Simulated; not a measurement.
# Pd3As, r2SCAN: a self-consistent calculation at fixed positions

Program: an electronic-structure code (development build), plane waves with its own PAW datasets. The cell is a known structure type with other elements put in, at an estimated volume. It was generated, and needn't be a real material.

## Input

Lengths are in Å, energies in eV and positions fractional. Keys for the starting density, mixing and convergence are left out.

```yaml
crystal:
  lattice:
    - [3.80891832, 0.0, 0.0]
    - [0.0, 3.80891832, 0.0]
    - [0.0, 0.0, 3.82930144]
  atoms:
    - { symbol: Pd, position: [0.0, 0.5, 0.5] }
    - { symbol: Pd, position: [0.5, 0.0, 0.5] }
    - { symbol: As, position: [0.0, 0.0, 0.0] }
    - { symbol: Pd, position: [0.5, 0.5, 0.0] }
kpoints:
  mp_grid: { grid: [5, 5, 5], shift: [0.0, 0.0, 0.0] }
magnetization:
  spin_polarized: false
scf:
  occupations: { method: gaussian, width: 0.0801 }
  lower_state_search: "off"
hamiltonian:
  pseudopotentials: { kind: paw }
  xc: r2scan
basis:
  ecutwfc: 500
```

## Result

- Free energy: -25822.2085 eV per cell, -6455.5521 eV per atom (its zero depends on the PAW datasets)
- Energy extrapolated to zero smearing: -25822.2051 eV per cell
- Valence electrons: 69
- k-points at the start of the run: 18
- Spin: not polarised

Electrons near each atom are the smooth valence density's integral over a sphere (radii in Å: Pd 1.40, As 1.40). The spheres may overlap, only waves up to 11 Å⁻¹ are summed, and the values aren't ionic charges.

| Atom | Electrons |
|---|---|
| Pd 1 | 17.59 |
| Pd 2 | 17.59 |
| As 3 | 14.18 |
| Pd 4 | 17.59 |

Long-wave Fourier components of the smooth valence density, as the integral over the cell of the density times exp(-iG·r), in electrons:

| h k l | d, Å | Re | Im |
|---|---|---|---|
| 0 0 1 | 3.829 | -2.26 | 0.00 |
| 0 1 0 | 3.809 | -2.25 | 0.00 |
| 1 0 0 | 3.809 | -2.25 | 0.00 |
| 0 1 1 | 2.700 | -1.38 | 0.00 |
| 0 1 -1 | 2.700 | -1.38 | 0.00 |
| 1 0 1 | 2.700 | -1.38 | 0.00 |
| 1 0 -1 | 2.700 | -1.38 | 0.00 |
| 1 1 0 | 2.693 | -1.37 | 0.00 |
| 1 -1 0 | 2.693 | -1.37 | 0.00 |
| 1 1 1 | 2.203 | 33.4 | 0.00 |
| 1 1 -1 | 2.203 | 33.4 | 0.00 |
| 1 -1 1 | 2.203 | 33.4 | 0.00 |
| 1 -1 -1 | 2.203 | 33.4 | 0.00 |
| 0 0 2 | 1.915 | 27.6 | 0.00 |

This state isn't known to be the ground state.
